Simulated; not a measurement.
# S2Rb4, Hartree-Fock: a self-consistent calculation at fixed positions

Program: an electronic-structure code (development build), plane waves with its own PAW datasets. The cell is a known structure type with other elements put in, at an estimated volume. It was generated, and needn't be a real material.

## Input

Lengths are in Å, energies in eV and positions fractional. Keys for the starting density, mixing and convergence are left out.

```yaml
crystal:
  lattice:
    - [3.048771, 5.280622, 0.0]
    - [-3.048771, 5.280622, 0.0]
    - [0.0, 0.0, 8.368359]
  atoms:
    - { symbol: S, position: [0.3333, 0.3334, 0.25] }
    - { symbol: S, position: [0.6666, 0.6667, 0.75] }
    - { symbol: Rb, position: [0.0, 0.0, 0.0] }
    - { symbol: Rb, position: [0.0, 0.0, 0.5] }
    - { symbol: Rb, position: [0.6667, 0.6666, 0.25] }
    - { symbol: Rb, position: [0.3334, 0.3333, 0.75] }
kpoints:
  mp_grid: { grid: [2, 2, 1], shift: [0, 0, 0] }
magnetization:
  spin_polarized: false
scf:
  occupations: { method: fermi_dirac }
hamiltonian:
  pseudopotentials: { kind: paw }
  xc: hf
basis:
  ecutwfc: 420
```

## Result

The hybrid ran on the mesh above. Its free energy and density were then corrected to a 4×4×2 mesh, by adding the change that a PBE run showed between the two meshes.

- Free energy: -14691.1955 eV per cell, -2448.5326 eV per atom (its zero depends on the PAW datasets)
- Valence electrons: 48
- k-points at the start of the run: 3
- Spin: not polarised

Electrons near each atom are the smooth valence density's integral over a sphere (radii in Å: S 1.32, Rb 1.40). The spheres may overlap, only waves up to 11 Å⁻¹ are summed, and the values aren't ionic charges.

| Atom | Electrons |
|---|---|
| S 1 | 5.17 |
| S 2 | 5.17 |
| Rb 3 | 7.42 |
| Rb 4 | 7.42 |
| Rb 5 | 7.44 |
| Rb 6 | 7.44 |

Long-wave Fourier components of the smooth valence density, as its integral over the cell times exp(-iG·r), in electrons:

| h k l | d, Å | Re | Im |
|---|---|---|---|
| 0 1 0 | 5.281 | 1.33 | 0.00 |
| 1 0 0 | 5.281 | 1.33 | 0.00 |
| 1 1 0 | 5.281 | 1.34 | 0.00 |
| 0 1 1 | 4.466 | 2.55 | 0.01 |
| 0 1 -1 | 4.466 | -2.55 | -0.01 |
| 1 0 1 | 4.466 | 2.55 | -0.01 |
| 1 0 -1 | 4.466 | -2.55 | 0.01 |
| 1 1 1 | 4.466 | -2.55 | 0.00 |
| 1 1 -1 | 4.466 | 2.55 | 0.00 |
| 0 0 2 | 4.184 | -8.50 | 0.00 |
| 0 1 2 | 3.280 | 17.0 | 0.00 |
| 0 1 -2 | 3.280 | 17.0 | 0.00 |
| 1 0 2 | 3.280 | 17.0 | 0.00 |
| 1 0 -2 | 3.280 | 17.0 | 0.00 |

A later search on this cell and these settings reached a state 18 meV per atom lower, so the state above isn't the ground state.
